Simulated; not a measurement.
# Bi2YIO4, PBE: a self-consistent calculation at fixed positions

Program: an electronic-structure code (development build), plane waves with its own PAW datasets. The cell is disordered. It was generated, and needn't be a real material.

## Input

Lengths are in Å, energies in eV and positions fractional. Keys for the starting density, mixing and convergence are left out.

```yaml
crystal:
  lattice:
    - [5.014923, 0.122497, -0.39821]
    - [-0.929932, 5.317648, 0.293027]
    - [0.211679, -0.014135, 6.11241]
  atoms:
    - { symbol: Bi, position: [0.579382, 0.234949, 0.394481] }
    - { symbol: Bi, position: [0.190273, 0.739099, 0.487699] }
    - { symbol: "Y", position: [0.796912, 0.454115, 0.89453] }
    - { symbol: I, position: [0.301697, 0.925174, 0.982299] }
    - { symbol: O, position: [0.199381, 0.291881, 0.644092] }
    - { symbol: O, position: [0.897634, 0.969003, 0.217719] }
    - { symbol: O, position: [0.906466, 0.003222, 0.693556] }
    - { symbol: O, position: [0.07595, 0.32355, 0.293932] }
kpoints:
  mp_grid: { grid: [4, 4, 3], shift: [0.0, 0.0, 0.5] }
magnetization:
  spin_polarized: false
scf:
  occupations: { method: fermi_dirac }
  lower_state_search: "off"
hamiltonian:
  pseudopotentials: { kind: paw }
  xc: pbe
basis:
  ecutwfc: 420
```

## Result

- Free energy: -38415.1232 eV per cell, -4801.8904 eV per atom (its zero depends on the PAW datasets)
- Energy extrapolated to zero smearing: -38415.0097 eV per cell
- Valence electrons: 82
- k-points at the start of the run: 26
- Spin: not polarised

Electrons near each atom are the smooth valence density's integral over a sphere (radii in Å: Bi 1.40, Y 1.40, I 1.40, O 0.95). The spheres may overlap, only waves up to 11 Å⁻¹ are summed, and the values aren't ionic charges.

| Atom | Electrons |
|---|---|
| Bi 1 | 12.63 |
| Bi 2 | 12.61 |
| Y 3 | 8.55 |
| I 4 | 15.02 |
| O 5 | 5.38 |
| O 6 | 5.37 |
| O 7 | 5.37 |
| O 8 | 5.39 |

Long-wave Fourier components of the smooth valence density, as the integral over the cell of the density times exp(-iG·r), in electrons:

| h k l | d, Å | Re | Im |
|---|---|---|---|
| 0 0 1 | 6.105 | -6.65 | -2.93 |
| 0 1 0 | 5.340 | 12.2 | -5.18 |
| 1 0 0 | 4.970 | 7.45 | -12.0 |
| 0 1 1 | 4.101 | 2.24 | 4.25 |
| 1 -1 0 | 3.945 | -14.4 | -12.3 |
| 0 1 -1 | 3.942 | 10.7 | 8.64 |
| 1 0 -1 | 3.929 | -3.43 | -0.62 |
| 1 0 1 | 3.784 | -0.45 | 4.61 |
| 1 -1 -1 | 3.407 | -2.25 | -9.82 |
| 1 1 0 | 3.393 | 11.4 | -1.75 |
| 1 -1 1 | 3.227 | -0.06 | -3.04 |
| 0 0 2 | 3.053 | 8.64 | 9.55 |
| 1 1 -1 | 2.967 | -12.4 | -20.3 |
| 1 1 1 | 2.965 | 2.47 | -23.7 |

This state isn't known to be the ground state.
